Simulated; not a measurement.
# Co4O8H4, a composed functional: a self-consistent calculation at fixed positions

Program: an electronic-structure code (development build), plane waves with its own PAW datasets. The cell is a slab in vacuum. It was generated, and needn't be a real material.

## Input

Lengths are in Å, energies in eV and positions fractional. Keys for the starting density, mixing and convergence are left out.

```yaml
crystal:
  lattice:
    - [2.827415, 0.0, 0.0]
    - [-1.405308, 2.516523, 0.0]
    - [0.0, 0.0, 33.54418093]
  atoms:
    - { symbol: Co, position: [0.817731, 0.281678, 0.31698795] }
    - { symbol: Co, position: [0.538361, 0.685602, 0.45245155] }
    - { symbol: Co, position: [0.29264, 0.143021, 0.58587553] }
    - { symbol: Co, position: [0.019505, 0.56407, 0.71813336] }
    - { symbol: O, position: [0.166509, 0.9614, 0.34565204] }
    - { symbol: O, position: [0.901612, 0.399095, 0.48020698] }
    - { symbol: O, position: [0.628604, 0.821233, 0.61270059] }
    - { symbol: O, position: [0.350149, 0.247736, 0.74660285] }
    - { symbol: O, position: [0.48957, 0.593933, 0.2901816] }
    - { symbol: O, position: [0.217932, 0.014168, 0.42329196] }
    - { symbol: O, position: [0.951272, 0.450217, 0.55266661] }
    - { symbol: O, position: [0.651708, 0.880161, 0.68881059] }
    - { symbol: H, position: [0.453977, 0.567457, 0.25339716] }
    - { symbol: H, position: [0.165789, 0.980231, 0.38427403] }
    - { symbol: H, position: [0.912584, 0.43821, 0.51676688] }
    - { symbol: H, position: [0.628439, 0.857535, 0.65165789] }
kpoints:
  mp_grid: { grid: [7, 7, 1], shift: [0.5, 0.5, 0.0] }
magnetization:
  spin_polarized: false
scf:
  occupations: { method: methfessel_paxton, width: 0.0455 }
  lower_state_search: "off"
hamiltonian:
  pseudopotentials: { kind: paw }
  xc:
    exchange: { pbe: { weight: 1.0, kappa: 0.473, mu: 0.2377 } }
    correlation: { pbe: { weight: 1.0, beta: 0.0834 } }
efield:
  axis: 3
  dipole_correction: true
  amplitude: -0.258
basis:
  ecutwfc: 420
```

## Result

- Free energy: -25074.9319 eV per cell, -1567.1832 eV per atom (its zero depends on the PAW datasets)
- Energy extrapolated to zero smearing: -25074.9316 eV per cell
- Valence electrons: 120
- k-points at the start of the run: 25
- Spin: not polarised

Electrons near each atom are the smooth valence density's integral over a sphere (radii in Å: Co 1.39, O 0.95, H 0.66). The spheres may overlap, only waves up to 11 Å⁻¹ are summed, and the values aren't ionic charges.

| Atom | Electrons |
|---|---|
| Co 1 | 18.09 |
| Co 2 | 17.98 |
| Co 3 | 17.72 |
| Co 4 | 17.83 |
| O 5 | 5.73 |
| O 6 | 5.78 |
| O 7 | 5.75 |
| O 8 | 5.58 |
| O 9 | 5.76 |
| O 10 | 5.72 |
| O 11 | 5.71 |
| O 12 | 5.75 |
| H 13 | 0.59 |
| H 14 | 0.65 |
| H 15 | 0.79 |
| H 16 | 0.70 |

Long-wave Fourier components of the smooth valence density, as the integral over the cell of the density times exp(-iG·r), in electrons:

| h k l | d, Å | Re | Im |
|---|---|---|---|
| 0 0 1 | 33.544 | -72.1 | 7.27 |
| 0 0 2 | 16.772 | -7.85 | 1.41 |
| 0 0 3 | 11.181 | 25.3 | -7.71 |
| 0 0 4 | 8.386 | 10.2 | -4.33 |
| 0 0 5 | 6.709 | -20.7 | 10.7 |
| 0 0 6 | 5.591 | -14.5 | 13.5 |
| 0 0 7 | 4.792 | 43.0 | -44.5 |
| 0 0 8 | 4.193 | -31.6 | 41.7 |
| 0 0 9 | 3.727 | 4.90 | -9.99 |
| 0 0 10 | 3.354 | 5.61 | -10.3 |
| 0 0 11 | 3.050 | -1.17 | 3.45 |
| 0 0 12 | 2.795 | -2.92 | 7.01 |
| 0 0 13 | 2.580 | 3.14 | -0.46 |
| 0 1 0 | 2.517 | -7.94 | -3.23 |

This state isn't known to be the ground state. Spin polarisation was switched off, and a magnetic state may lie much lower.
